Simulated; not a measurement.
# WC, BLYP: a self-consistent calculation at fixed positions

Program: an electronic-structure code (development build), plane waves with its own PAW datasets. The cell matches entry 2102271 of the Crystallography Open Database, at 0.996 times its volume per atom.

## Input

Lengths are in Å, energies in eV and positions fractional. Keys for the starting density, mixing and convergence are left out.

```yaml
crystal:
  lattice:
    - [1.446636, 2.505645, 0.0]
    - [-1.446636, 2.505645, 0.0]
    - [0.0, 0.0, 2.825668]
  atoms:
    - { symbol: W, position: [0.0, 0.0, 0.0] }
    - { symbol: C, position: [0.66667, 0.66666, 0.5] }
kpoints:
  mp_grid: { grid: [7, 7, 6], shift: [0.0, 0.0, 0.0] }
magnetization:
  spin_polarized: false
scf:
  occupations: { method: gaussian, width: 0.1426 }
  lower_state_search: "off"
hamiltonian:
  pseudopotentials: { kind: paw }
  xc: blyp
basis:
  ecutwfc: 420
```

## Result

- Free energy: -10660.7189 eV per cell, -5330.3595 eV per atom (its zero depends on the PAW datasets)
- Energy extrapolated to zero smearing: -10660.7162 eV per cell
- Valence electrons: 18
- k-points at the start of the run: 32
- Spin: not polarised

Electrons near each atom are the smooth valence density's integral over a sphere (radii in Å: W 1.40, C 1.06). The spheres may overlap, only waves up to 11 Å⁻¹ are summed, and the values aren't ionic charges.

| Atom | Electrons |
|---|---|
| W 1 | 13.04 |
| C 2 | 4.16 |

Long-wave Fourier components of the smooth valence density, as its integral over the cell times exp(-iG·r), in electrons:

| h k l | d, Å | Re | Im |
|---|---|---|---|
| 0 0 1 | 2.826 | 4.58 | 0.00 |
| 0 1 0 | 2.506 | 4.82 | 1.65 |
| 1 0 0 | 2.506 | 4.82 | 1.65 |
| 1 1 0 | 2.506 | 4.82 | -1.65 |
| 0 1 1 | 1.875 | 3.91 | -0.95 |
| 0 1 -1 | 1.875 | 3.91 | -0.95 |
| 1 0 1 | 1.875 | 3.91 | -0.95 |
| 1 0 -1 | 1.875 | 3.91 | -0.95 |
| 1 1 1 | 1.875 | 3.91 | 0.95 |
| 1 1 -1 | 1.875 | 3.91 | 0.95 |
| 1 2 0 | 1.447 | 2.03 | 0.00 |
| 1 -1 0 | 1.447 | 2.03 | 0.00 |
| 2 1 0 | 1.447 | 2.03 | 0.00 |
| 0 0 2 | 1.413 | 1.85 | 0.00 |

This state isn't known to be the ground state.
